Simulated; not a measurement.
# SbO6EuBa2, r2SCAN: a self-consistent calculation at fixed positions

Program: an electronic-structure code (development build), plane waves with its own PAW datasets. The cell is a slab in vacuum. It was generated, and needn't be a real material.

## Input

Lengths are in Å, energies in eV and positions fractional. Keys for the starting density, mixing and convergence are left out.

```yaml
crystal:
  lattice:
    - [5.956852, 0.0, 0.0]
    - [0.233539, -5.782675, 0.0]
    - [0.0, 0.0, 19.30364253]
  atoms:
    - { symbol: Sb, position: [0.34956, 0.601024, 0.5596686] }
    - { symbol: O, position: [0.139774, 0.854425, 0.55752334] }
    - { symbol: O, position: [0.620055, 0.874453, 0.55809405] }
    - { symbol: O, position: [0.603028, 0.37631, 0.55034747] }
    - { symbol: O, position: [0.154776, 0.335271, 0.54563002] }
    - { symbol: O, position: [0.872259, 0.102695, 0.4403314] }
    - { symbol: O, position: [0.387978, 0.605047, 0.4522803] }
    - { symbol: Eu, position: [0.861547, 0.125856, 0.54613899] }
    - { symbol: Ba, position: [0.858592, 0.61881, 0.44381745] }
    - { symbol: Ba, position: [0.365479, 0.124305, 0.44390302] }
kpoints:
  mp_grid: { grid: [3, 3, 1], shift: [0.5, 0.5, 0.0] }
magnetization:
  spin_polarized: false
scf:
  occupations: { method: fermi_dirac }
hamiltonian:
  pseudopotentials: { kind: paw }
  xc: r2scan
efield:
  axis: 3
  dipole_correction: true
basis:
  ecutwfc: 500
```

## Result

- Free energy: -30618.9628 eV per cell, -3061.8963 eV per atom (its zero depends on the PAW datasets)
- Energy extrapolated to zero smearing: -30618.9315 eV per cell
- Valence electrons: 88
- k-points at the start of the run: 5
- Spin: not polarised

Electrons near each atom are the smooth valence density's integral over a sphere (radii in Å: Sb 1.40, O 0.95, Eu 1.40, Ba 1.40). The spheres may overlap, only waves up to 11 Å⁻¹ are summed, and the values aren't ionic charges.

| Atom | Electrons |
|---|---|
| Sb 1 | 13.59 |
| O 2 | 5.73 |
| O 3 | 5.62 |
| O 4 | 5.75 |
| O 5 | 5.75 |
| O 6 | 5.66 |
| O 7 | 5.65 |
| Eu 8 | 15.23 |
| Ba 9 | 7.32 |
| Ba 10 | 7.34 |

Long-wave Fourier components of the smooth valence density, as its integral over the cell times exp(-iG·r), in electrons:

| h k l | d, Å | Re | Im |
|---|---|---|---|
| 0 0 1 | 19.304 | -81.8 | 7.45 |
| 0 0 2 | 9.652 | 64.9 | -14.0 |
| 0 0 3 | 6.434 | -41.1 | 18.9 |
| 1 0 0 | 5.952 | -0.77 | -0.43 |
| 0 1 0 | 5.783 | 0.44 | -3.03 |
| 1 0 1 | 5.688 | 2.08 | -0.63 |
| 1 0 -1 | 5.688 | -0.93 | 1.21 |
| 0 1 1 | 5.540 | -1.00 | 2.64 |
| 0 1 -1 | 5.540 | 0.20 | 3.66 |
| 1 0 2 | 5.066 | -2.60 | 1.54 |
| 1 0 -2 | 5.066 | 2.48 | -1.38 |
| 0 1 2 | 4.960 | 1.05 | -2.67 |
| 0 1 -2 | 4.960 | -0.48 | -4.22 |
| 0 0 4 | 4.826 | 15.6 | -21.5 |

This state isn't known to be the ground state.
